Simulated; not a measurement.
# Si2Os2La, PBE0: a self-consistent calculation at fixed positions

Program: an electronic-structure code (development build), plane waves with its own PAW datasets. The cell is a known structure type with other elements put in, then strained and with its atoms displaced. It was generated, and needn't be a real material.

## Input

Lengths are in Å, energies in eV and positions fractional. Keys for the starting density, mixing and convergence are left out.

```yaml
crystal:
  lattice:
    - [-0.032649, 4.300199, -0.033218]
    - [4.348656, -0.032649, 0.066965]
    - [2.078562, 2.173181, -4.968325]
  atoms:
    - { symbol: Si, position: [0.375108, 0.380429, 0.255306] }
    - { symbol: Si, position: [0.616431, 0.626368, 0.749534] }
    - { symbol: Os, position: [0.738785, 0.247541, 0.508194], spin: 2.0 }
    - { symbol: Os, position: [0.25479, 0.740343, 0.502779], spin: 2.0 }
    - { symbol: La, position: [0.005185, 0.013701, 0.996464] }
kpoints:
  mp_grid: { grid: [3, 3, 2], shift: [0, 0, 0] }
magnetization:
  spin_polarized: true
scf:
  occupations: { method: fermi_dirac }
hamiltonian:
  pseudopotentials: { kind: paw }
  xc: pbe0
basis:
  ecutwfc: 420
```

## Result

The hybrid ran on the mesh above. Its free energy and density were then corrected to a 5×5×4 mesh, by adding the change that a PBE run showed between the two meshes.

- Free energy: -30296.1877 eV per cell, -6059.2375 eV per atom (its zero depends on the PAW datasets)
- Valence electrons: 51
- k-points at the start of the run: 10
- Spin: collinear
- Total spin moment of the cell: about 0.3 μB

Electrons near each atom are the smooth valence density's integral over a sphere (radii in Å: Si 1.40, Os 1.40, La 1.40). The spheres may overlap, only waves up to 11 Å⁻¹ are summed, and the values aren't ionic charges. The spin moments are the program's own, from other spheres that don't overlap.

| Atom | Electrons | Spin moment, μB |
|---|---|---|
| Si 1 | 3.76 | 0.00 |
| Si 2 | 3.80 | 0.00 |
| Os 3 | 14.93 | 0.08 |
| Os 4 | 14.93 | 0.08 |
| La 5 | 8.17 | 0.03 |

Long-wave Fourier components of the smooth valence density, as its integral over the cell times exp(-iG·r), in electrons:

| h k l | d, Å | Re | Im |
|---|---|---|---|
| 0 0 1 | 4.983 | -18.7 | 1.07 |
| 0 1 0 | 4.030 | 2.62 | -0.48 |
| 1 0 1 | 3.970 | 4.06 | -0.10 |
| 0 1 1 | 3.939 | 4.14 | -0.28 |
| 1 0 0 | 3.926 | 1.91 | -0.29 |
| 1 -1 0 | 3.079 | -12.2 | 0.69 |
| 1 1 1 | 3.034 | -12.2 | -0.86 |
| 0 1 -1 | 2.680 | 4.32 | -0.34 |
| 1 -1 1 | 2.659 | 18.8 | -0.61 |
| 1 0 2 | 2.648 | 3.89 | 0.04 |
| 1 0 -1 | 2.610 | 4.97 | -0.06 |
| 1 1 0 | 2.604 | 18.4 | 0.56 |
| 0 1 2 | 2.601 | 3.05 | -0.15 |
| 1 -1 -1 | 2.582 | 18.0 | 0.33 |

This state isn't known to be the ground state.
